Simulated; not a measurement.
# U2P2, PBE: a self-consistent calculation at fixed positions

Program: an electronic-structure code (development build), plane waves with its own PAW datasets. The cell is a known structure type with other elements put in, at an estimated volume. It was generated, and needn't be a real material.

## Input

Lengths are in Å, energies in eV and positions fractional. Keys for the starting density, mixing and convergence are left out.

```yaml
crystal:
  lattice:
    - [5.74023306, 2.87011653, 2.87011653]
    - [2.87011653, 5.74023306, 2.87011653]
    - [2.87011653, 2.87011653, 5.74023306]
  atoms:
    - { symbol: U, position: [0.0, 0.0, 0.0], spin: 2.0 }
    - { symbol: U, position: [0.5, 0.5, 0.5], spin: 2.0 }
    - { symbol: P, position: [0.25, 0.25, 0.25] }
    - { symbol: P, position: [0.75, 0.75, 0.75] }
kpoints:
  mp_grid: { grid: [5, 5, 5], shift: [0.0, 0.0, 0.0] }
magnetization:
  spin_polarized: true
scf:
  occupations: { method: fermi_dirac, width: 0.0391 }
hamiltonian:
  pseudopotentials: { kind: paw }
  xc: pbe
basis:
  ecutwfc: 420
```

## Result

- Free energy: -29696.1915 eV per cell, -7424.0479 eV per atom (its zero depends on the PAW datasets)
- Energy extrapolated to zero smearing: -29696.1696 eV per cell
- Valence electrons: 38
- k-points at the start of the run: 63 (the crystal's symmetry wasn't imposed)
- Spin: collinear
- Total spin moment of the cell: about 4.7 μB

Electrons near each atom are the smooth valence density's integral over a sphere (radii in Å: U 1.40, P 1.39). The spheres may overlap, only waves up to 11 Å⁻¹ are summed, and the values aren't ionic charges. The spin moments are the program's own, from other spheres that don't overlap.

| Atom | Electrons | Spin moment, μB |
|---|---|---|
| U 1 | 10.83 | 1.98 |
| U 2 | 10.83 | 1.98 |
| P 3 | 4.71 | -0.07 |
| P 4 | 4.71 | -0.07 |

Long-wave Fourier components of the smooth valence density, as the integral over the cell of the density times exp(-iG·r), in electrons:

| h k l | d, Å | Re | Im |
|---|---|---|---|
| 2 2 2 | 3.314 | 8.23 | 0.00 |
| 0 1 1 | 3.314 | 8.22 | 0.00 |
| 1 1 0 | 3.314 | 8.22 | 0.00 |
| 1 0 1 | 3.314 | 8.22 | 0.00 |
| 1 1 2 | 2.870 | 13.3 | 0.00 |
| 1 2 1 | 2.870 | 13.3 | 0.00 |
| 2 1 1 | 2.870 | 13.3 | 0.00 |
| 2 3 3 | 2.030 | 5.03 | 0.00 |
| 0 1 -1 | 2.030 | 5.03 | 0.00 |
| 1 0 -1 | 2.030 | 5.03 | 0.00 |
| 1 -1 0 | 2.030 | 5.03 | 0.00 |
| 3 2 3 | 2.030 | 5.03 | 0.00 |
| 3 3 2 | 2.030 | 5.03 | 0.00 |
| 3 4 3 | 1.731 | 2.33 | 0.00 |

This state isn't known to be the ground state. An open f shell has many self-consistent states, and a run often ends in a higher one.
